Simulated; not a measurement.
# EuSn3, PBE: a self-consistent calculation at fixed positions

Program: an electronic-structure code (development build), plane waves with its own PAW datasets. The cell is a known structure type with other elements put in, then strained and with its atoms displaced. It was generated, and needn't be a real material.

## Input

Lengths are in Å, energies in eV and positions fractional. Keys for the starting density, mixing and convergence are left out.

```yaml
crystal:
  lattice:
    - [4.754953, 0.072979, -0.06298]
    - [0.072979, 4.973948, 0.048079]
    - [-0.06298, 0.048079, 4.864398]
  atoms:
    - { symbol: Eu, position: [0.053596, 0.003896, 0.011441] }
    - { symbol: Sn, position: [0.953244, 0.523583, 0.435605] }
    - { symbol: Sn, position: [0.489301, 0.05966, 0.503153] }
    - { symbol: Sn, position: [0.500141, 0.475216, 0.05432] }
kpoints:
  mp_grid: { grid: [4, 4, 4], shift: [0.0, 0.5, 0.5] }
magnetization:
  spin_polarized: false
scf:
  occupations: { method: fermi_dirac }
  lower_state_search: "off"
hamiltonian:
  pseudopotentials: { kind: paw }
  xc: pbe
basis:
  ecutwfc: 420
```

## Result

- Free energy: -26834.0083 eV per cell, -6708.5021 eV per atom (its zero depends on the PAW datasets)
- Energy extrapolated to zero smearing: -26833.5809 eV per cell
- Valence electrons: 59
- k-points at the start of the run: 32
- Spin: not polarised

Electrons near each atom are the smooth valence density's integral over a sphere (radii in Å: Eu 1.40, Sn 1.40). The spheres may overlap, only waves up to 11 Å⁻¹ are summed, and the values aren't ionic charges.

| Atom | Electrons |
|---|---|
| Eu 1 | 14.76 |
| Sn 2 | 12.22 |
| Sn 3 | 12.20 |
| Sn 4 | 12.25 |

Long-wave Fourier components of the smooth valence density, as its integral over the cell times exp(-iG·r), in electrons:

| h k l | d, Å | Re | Im |
|---|---|---|---|
| 0 1 0 | 4.971 | 1.63 | -4.48 |
| 0 0 1 | 4.862 | 2.35 | -8.79 |
| 1 0 0 | 4.752 | 0.91 | -1.92 |
| 0 1 1 | 3.512 | 2.18 | 6.47 |
| 1 1 0 | 3.489 | 1.35 | -1.00 |
| 1 0 -1 | 3.445 | 1.77 | -4.05 |
| 0 1 -1 | 3.442 | 1.91 | -5.41 |
| 1 -1 0 | 3.384 | 2.69 | -12.3 |
| 1 0 1 | 3.354 | 3.24 | -6.56 |
| 1 1 -1 | 2.842 | 30.5 | -3.10 |
| 1 1 1 | 2.827 | 29.6 | -3.70 |
| 1 -1 -1 | 2.821 | 31.0 | 2.98 |
| 1 -1 1 | 2.736 | 26.4 | 1.77 |
| 0 2 0 | 2.486 | 25.8 | -4.97 |

This state isn't known to be the ground state.
